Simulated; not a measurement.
# PtO2V, r2SCAN: a self-consistent calculation at fixed positions

Program: an electronic-structure code (development build), plane waves with its own PAW datasets. The cell is a known structure type with other elements put in, at an estimated volume. It was generated, and needn't be a real material.

## Input

Lengths are in Å, energies in eV and positions fractional. Keys for the starting density, mixing and convergence are left out.

```yaml
crystal:
  lattice:
    - [2.9785509, 0.0, 0.0]
    - [-1.48927595, 2.57950365, 0.0]
    - [-1.48927595, 0.85983085, 6.07321207]
  atoms:
    - { symbol: Pt, position: [0.0, 0.0, 0.0] }
    - { symbol: O, position: [0.1112, 0.8888, 0.3336] }
    - { symbol: O, position: [0.8888, 0.1112, 0.6664] }
    - { symbol: V, position: [0.5, 0.5, 0.5] }
kpoints:
  mp_grid: { grid: [7, 7, 3], shift: [0.5, 0.5, 0.5] }
magnetization:
  spin_polarized: false
scf:
  occupations: { method: methfessel_paxton, width: 0.0137 }
  lower_state_search: "off"
hamiltonian:
  pseudopotentials: { kind: paw }
  xc: r2scan
basis:
  ecutwfc: 500
```

## Result

- Free energy: -16592.1052 eV per cell, -4148.0263 eV per atom (its zero depends on the PAW datasets)
- Energy extrapolated to zero smearing: -16592.1052 eV per cell
- Valence electrons: 43
- k-points at the start of the run: 44
- Spin: not polarised

Electrons near each atom are the smooth valence density's integral over a sphere (radii in Å: Pt 1.40, O 0.95, V 1.40). The spheres may overlap, only waves up to 11 Å⁻¹ are summed, and the values aren't ionic charges.

| Atom | Electrons |
|---|---|
| Pt 1 | 16.97 |
| O 2 | 5.81 |
| O 3 | 5.81 |
| V 4 | 12.96 |

Long-wave Fourier components of the smooth valence density, as its integral over the cell times exp(-iG·r), in electrons:

| h k l | d, Å | Re | Im |
|---|---|---|---|
| 0 0 1 | 6.073 | -1.14 | 0.00 |
| 0 0 2 | 3.037 | 15.0 | 0.00 |
| 0 1 0 | 2.554 | 7.81 | 0.00 |
| 1 0 0 | 2.554 | 7.81 | 0.00 |
| 1 -1 -1 | 2.554 | 7.78 | 0.00 |
| 0 1 1 | 2.482 | 17.2 | 0.00 |
| 1 0 -1 | 2.482 | 17.2 | 0.00 |
| 1 -1 0 | 2.482 | 17.1 | 0.00 |
| 0 1 -1 | 2.245 | 7.59 | 0.00 |
| 1 0 1 | 2.245 | 7.59 | 0.00 |
| 1 -1 -2 | 2.245 | 7.58 | 0.00 |
| 1 0 -2 | 2.105 | -5.12 | 0.00 |
| 0 1 2 | 2.105 | -5.12 | 0.00 |
| 1 -1 1 | 2.105 | -5.12 | 0.00 |

This state isn't known to be the ground state.
